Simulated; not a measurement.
# SrS, a composed functional: a self-consistent calculation at fixed positions

Program: an electronic-structure code (development build), plane waves with its own PAW datasets. The cell matches entry 7101265 of the Crystallography Open Database, at 0.989 times its volume per atom.

## Input

Lengths are in Å, energies in eV and positions fractional. Keys for the starting density, mixing and convergence are left out.

```yaml
crystal:
  lattice:
    - [0.0, 2.99790537, 2.99790537]
    - [2.99790537, 0.0, 2.99790537]
    - [2.99790537, 2.99790537, 0.0]
  atoms:
    - { symbol: Sr, position: [0.0, 0.0, 0.0] }
    - { symbol: S, position: [0.5, 0.5, 0.5] }
kpoints:
  mp_grid: { grid: [5, 5, 5], shift: [0.0, 0.0, 0.0] }
magnetization:
  spin_polarized: false
scf:
  occupations: { method: fermi_dirac }
  lower_state_search: "off"
hamiltonian:
  pseudopotentials: { kind: paw }
  xc: { exchange: pbe, correlation: none }
basis:
  ecutwfc: 420
```

## Result

- Free energy: -4382.0046 eV per cell, -2191.0023 eV per atom (its zero depends on the PAW datasets)
- Energy extrapolated to zero smearing: -4382.0046 eV per cell
- Valence electrons: 16
- k-points at the start of the run: 10
- Spin: not polarised

Electrons near each atom are the smooth valence density's integral over a sphere (radii in Å: Sr 1.40, S 1.32). The spheres may overlap, only waves up to 11 Å⁻¹ are summed, and the values aren't ionic charges.

| Atom | Electrons |
|---|---|
| Sr 1 | 8.04 |
| S 2 | 5.40 |

Long-wave Fourier components of the smooth valence density, as its integral over the cell times exp(-iG·r), in electrons:

| h k l | d, Å | Re | Im |
|---|---|---|---|
| 0 0 1 | 3.462 | 2.01 | 0.00 |
| 0 1 0 | 3.462 | 2.01 | 0.00 |
| 1 0 0 | 3.462 | 2.01 | 0.00 |
| 1 1 1 | 3.462 | 2.01 | 0.00 |
| 0 1 1 | 2.998 | 7.38 | 0.00 |
| 1 0 1 | 2.998 | 7.38 | 0.00 |
| 1 1 0 | 2.998 | 7.38 | 0.00 |
| 0 1 -1 | 2.120 | 3.64 | 0.00 |
| 1 0 -1 | 2.120 | 3.64 | 0.00 |
| 1 1 2 | 2.120 | 3.64 | 0.00 |
| 1 2 1 | 2.120 | 3.64 | 0.00 |
| 1 -1 0 | 2.120 | 3.64 | 0.00 |
| 2 1 1 | 2.120 | 3.64 | 0.00 |
| 0 1 2 | 1.808 | 1.37 | 0.00 |

This state isn't known to be the ground state.
